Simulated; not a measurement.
# Be5Dy, PBE: a self-consistent calculation at fixed positions

Program: an electronic-structure code (development build), plane waves with its own PAW datasets. The cell is a known structure type with other elements put in, then strained and with its atoms displaced. It was generated, and needn't be a real material.

## Input

Lengths are in Å, energies in eV and positions fractional. Keys for the starting density, mixing and convergence are left out.

```yaml
crystal:
  lattice:
    - [2.442492, 4.031464, 0.047123]
    - [-2.234638, 3.911459, -0.006616]
    - [0.04486, 0.019522, 3.920707]
  atoms:
    - { symbol: Be, position: [0.316321, 0.336848, 0.987976] }
    - { symbol: Be, position: [0.672233, 0.665484, 0.994446] }
    - { symbol: Dy, position: [0.999908, 0.017395, 0.01379] }
    - { symbol: Be, position: [0.490592, 0.519734, 0.477663] }
    - { symbol: Be, position: [0.497996, 0.015588, 0.515033] }
    - { symbol: Be, position: [0.994574, 0.495067, 0.493166] }
kpoints:
  mp_grid: { grid: [5, 5, 5], shift: [0.5, 0.0, 0.5] }
magnetization:
  spin_polarized: false
scf:
  occupations: { method: fermi_dirac }
  lower_state_search: "off"
hamiltonian:
  pseudopotentials: { kind: paw }
  xc: pbe
basis:
  ecutwfc: 420
```

## Result

- Free energy: -11065.4066 eV per cell, -1844.2344 eV per atom (its zero depends on the PAW datasets)
- Energy extrapolated to zero smearing: -11065.0464 eV per cell
- Valence electrons: 30
- k-points at the start of the run: 63
- Spin: not polarised

Electrons near each atom are the smooth valence density's integral over a sphere (radii in Å: Be 1.31, Dy 1.40). The spheres may overlap, only waves up to 11 Å⁻¹ are summed, and the values aren't ionic charges.

| Atom | Electrons |
|---|---|
| Be 1 | 1.99 |
| Be 2 | 1.98 |
| Dy 3 | 18.06 |
| Be 4 | 1.96 |
| Be 5 | 1.98 |
| Be 6 | 1.96 |

Long-wave Fourier components of the smooth valence density, as its integral over the cell times exp(-iG·r), in electrons:

| h k l | d, Å | Re | Im |
|---|---|---|---|
| 1 0 0 | 4.120 | 13.3 | -0.07 |
| 1 1 0 | 3.967 | 12.8 | -1.74 |
| 0 1 0 | 3.938 | 12.8 | -1.65 |
| 0 0 1 | 3.920 | 13.8 | -1.26 |
| 1 0 1 | 2.875 | 12.3 | -1.08 |
| 1 0 -1 | 2.805 | 12.0 | 1.07 |
| 1 1 1 | 2.801 | 11.7 | -2.47 |
| 0 1 -1 | 2.798 | 11.9 | -0.40 |
| 1 1 -1 | 2.776 | 11.9 | -0.12 |
| 0 1 1 | 2.758 | 11.6 | -2.17 |
| 2 1 0 | 2.354 | 10.4 | -1.10 |
| 1 -1 0 | 2.336 | 10.3 | 1.14 |
| 1 2 0 | 2.252 | 9.80 | -2.02 |
| 2 0 0 | 2.060 | 9.08 | 0.02 |

This state isn't known to be the ground state.
